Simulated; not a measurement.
# RbBa4Au3, a composed functional: a self-consistent calculation at fixed positions

Program: an electronic-structure code (development build), plane waves with its own PAW datasets. The cell is a known structure type with other elements put in, at an estimated volume. It was generated, and needn't be a real material.

## Input

Lengths are in Å, energies in eV and positions fractional. Keys for the starting density, mixing and convergence are left out.

```yaml
crystal:
  lattice:
    - [4.759344, 0.0, 0.0]
    - [-2.379672, 4.121717, 0.0]
    - [-2.379672, 1.373906, 13.097269]
  atoms:
    - { symbol: Rb, position: [0.5, 0.5, 0.5] }
    - { symbol: Ba, position: [0.08647, 0.91353, 0.25941] }
    - { symbol: Ba, position: [0.91353, 0.08647, 0.74059] }
    - { symbol: Ba, position: [0.30242, 0.69758, 0.90726] }
    - { symbol: Ba, position: [0.69758, 0.30242, 0.09274] }
    - { symbol: Au, position: [0.231, 0.769, 0.693] }
    - { symbol: Au, position: [0.769, 0.231, 0.307] }
    - { symbol: Au, position: [0.0, 0.0, 0.0] }
kpoints:
  mp_grid: { grid: [3, 3, 1], shift: [0, 0, 0] }
magnetization:
  spin_polarized: false
scf:
  occupations: { method: fermi_dirac }
hamiltonian:
  pseudopotentials: { kind: paw }
  xc: { preset: r2scan0, exx: 0.122 }
basis:
  ecutwfc: 500
```

## Result

The hybrid ran on the mesh above. Its free energy and density were then corrected to a 5×5×2 mesh, by adding the change that an r2SCAN run showed between the two meshes.

- Free energy: -66621.4584 eV per cell, -8327.6823 eV per atom (its zero depends on the PAW datasets)
- Valence electrons: 106
- k-points at the start of the run: 4
- Spin: not polarised

Electrons near each atom are the smooth valence density's integral over a sphere (radii in Å: Rb 1.40, Ba 1.40, Au 1.40). The spheres may overlap, only waves up to 11 Å⁻¹ are summed, and the values aren't ionic charges.

| Atom | Electrons |
|---|---|
| Rb 1 | 7.47 |
| Ba 2 | 7.56 |
| Ba 3 | 7.56 |
| Ba 4 | 7.57 |
| Ba 5 | 7.57 |
| Au 6 | 18.11 |
| Au 7 | 18.11 |
| Au 8 | 18.11 |

Long-wave Fourier components of the smooth valence density, as its integral over the cell times exp(-iG·r), in electrons:

| h k l | d, Å | Re | Im |
|---|---|---|---|
| 0 0 1 | 13.097 | 11.5 | 0.00 |
| 0 0 2 | 6.549 | -10.6 | 0.00 |
| 0 0 3 | 4.366 | 35.5 | 0.00 |
| 0 1 0 | 4.099 | 18.0 | 0.00 |
| 1 0 0 | 4.099 | 18.0 | 0.00 |
| 1 -1 -1 | 4.099 | 18.0 | 0.00 |
| 0 1 1 | 4.034 | -11.5 | 0.00 |
| 1 0 -1 | 4.034 | -11.5 | 0.00 |
| 1 -1 0 | 4.034 | -11.5 | 0.00 |
| 0 1 -1 | 3.801 | 41.1 | 0.00 |
| 1 0 1 | 3.801 | 41.1 | 0.00 |
| 1 -1 -2 | 3.801 | 41.1 | 0.00 |
| 0 1 2 | 3.650 | 6.35 | 0.00 |
| 1 0 -2 | 3.650 | 6.35 | 0.00 |

This state isn't known to be the ground state.
